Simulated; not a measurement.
# Ga6Ta10, PBEsol: a self-consistent calculation at fixed positions

Program: an electronic-structure code (development build), plane waves with its own PAW datasets. The cell is a slab in vacuum. It was generated, and needn't be a real material.

## Input

Lengths are in Å, energies in eV and positions fractional. Keys for the starting density, mixing and convergence are left out.

```yaml
crystal:
  lattice:
    - [7.719498, 0.0, 0.0]
    - [3.506827, -6.529029, 0.0]
    - [0.0, 0.0, 21.10496231]
  atoms:
    - { symbol: Ga, position: [0.393411, 0.579113, 0.59403419] }
    - { symbol: Ga, position: [0.010918, 0.589528, 0.46625222] }
    - { symbol: Ga, position: [0.61611, 0.981648, 0.59277231] }
    - { symbol: Ga, position: [0.616769, 0.37241, 0.46269789] }
    - { symbol: Ga, position: [0.003708, 0.361166, 0.59085636] }
    - { symbol: Ga, position: [0.397115, 0.977598, 0.46607514] }
    - { symbol: Ta, position: [0.337891, 0.323907, 0.5297021] }
    - { symbol: Ta, position: [0.669991, 0.667844, 0.40629125] }
    - { symbol: Ta, position: [0.665307, 0.652216, 0.53127188] }
    - { symbol: Ta, position: [0.332978, 0.330808, 0.40274888] }
    - { symbol: Ta, position: [0.774429, 0.211694, 0.59407089] }
    - { symbol: Ta, position: [0.008551, 0.218934, 0.46431871] }
    - { symbol: Ta, position: [0.236367, 0.979147, 0.59725112] }
    - { symbol: Ta, position: [0.231126, 0.761654, 0.46517299] }
    - { symbol: Ta, position: [0.021649, 0.739306, 0.59105178] }
    - { symbol: Ta, position: [0.768404, 0.993478, 0.46782518] }
kpoints:
  mp_grid: { grid: [3, 3, 1], shift: [0.5, 0.0, 0.0] }
magnetization:
  spin_polarized: false
scf:
  occupations: { method: fermi_dirac }
  lower_state_search: "off"
hamiltonian:
  pseudopotentials: { kind: paw }
  xc: pbesol
efield:
  axis: 3
  dipole_correction: true
basis:
  ecutwfc: 420
```

## Result

- Free energy: -120509.2381 eV per cell, -7531.8274 eV per atom (its zero depends on the PAW datasets)
- Energy extrapolated to zero smearing: -120508.9392 eV per cell
- Valence electrons: 208
- k-points at the start of the run: 5
- Spin: not polarised

Electrons near each atom are the smooth valence density's integral over a sphere (radii in Å: Ga 1.40, Ta 1.40). The spheres may overlap, only waves up to 11 Å⁻¹ are summed, and the values aren't ionic charges.

| Atom | Electrons |
|---|---|
| Ga 1 | 12.42 |
| Ga 2 | 12.55 |
| Ga 3 | 12.34 |
| Ga 4 | 12.55 |
| Ga 5 | 12.44 |
| Ga 6 | 12.59 |
| Ta 7 | 11.26 |
| Ta 8 | 11.13 |
| Ta 9 | 11.23 |
| Ta 10 | 11.07 |
| Ta 11 | 11.04 |
| Ta 12 | 11.00 |
| Ta 13 | 11.00 |
| Ta 14 | 11.08 |
| Ta 15 | 11.00 |
| Ta 16 | 11.05 |

Long-wave Fourier components of the smooth valence density, as its integral over the cell times exp(-iG·r), in electrons:

| h k l | d, Å | Re | Im |
|---|---|---|---|
| 0 0 1 | 21.105 | -186 | 16.5 |
| 0 0 2 | 10.553 | 128 | -23.5 |
| 0 0 3 | 7.035 | -56.8 | 16.5 |
| 1 0 0 | 6.801 | -7.65 | -1.71 |
| 0 1 0 | 6.529 | -8.01 | -1.07 |
| 1 1 0 | 6.487 | -6.11 | 0.58 |
| 1 0 1 | 6.473 | 7.33 | 7.33 |
| 1 0 -1 | 6.473 | 6.24 | -4.86 |
| 0 1 1 | 6.237 | 7.20 | 7.07 |
| 0 1 -1 | 6.237 | 7.46 | -5.36 |
| 1 1 1 | 6.200 | 5.55 | 6.68 |
| 1 1 -1 | 6.200 | 5.97 | -7.62 |
| 1 0 2 | 5.716 | -5.32 | -8.96 |
| 1 0 -2 | 5.716 | -3.73 | 8.70 |

This state isn't known to be the ground state.
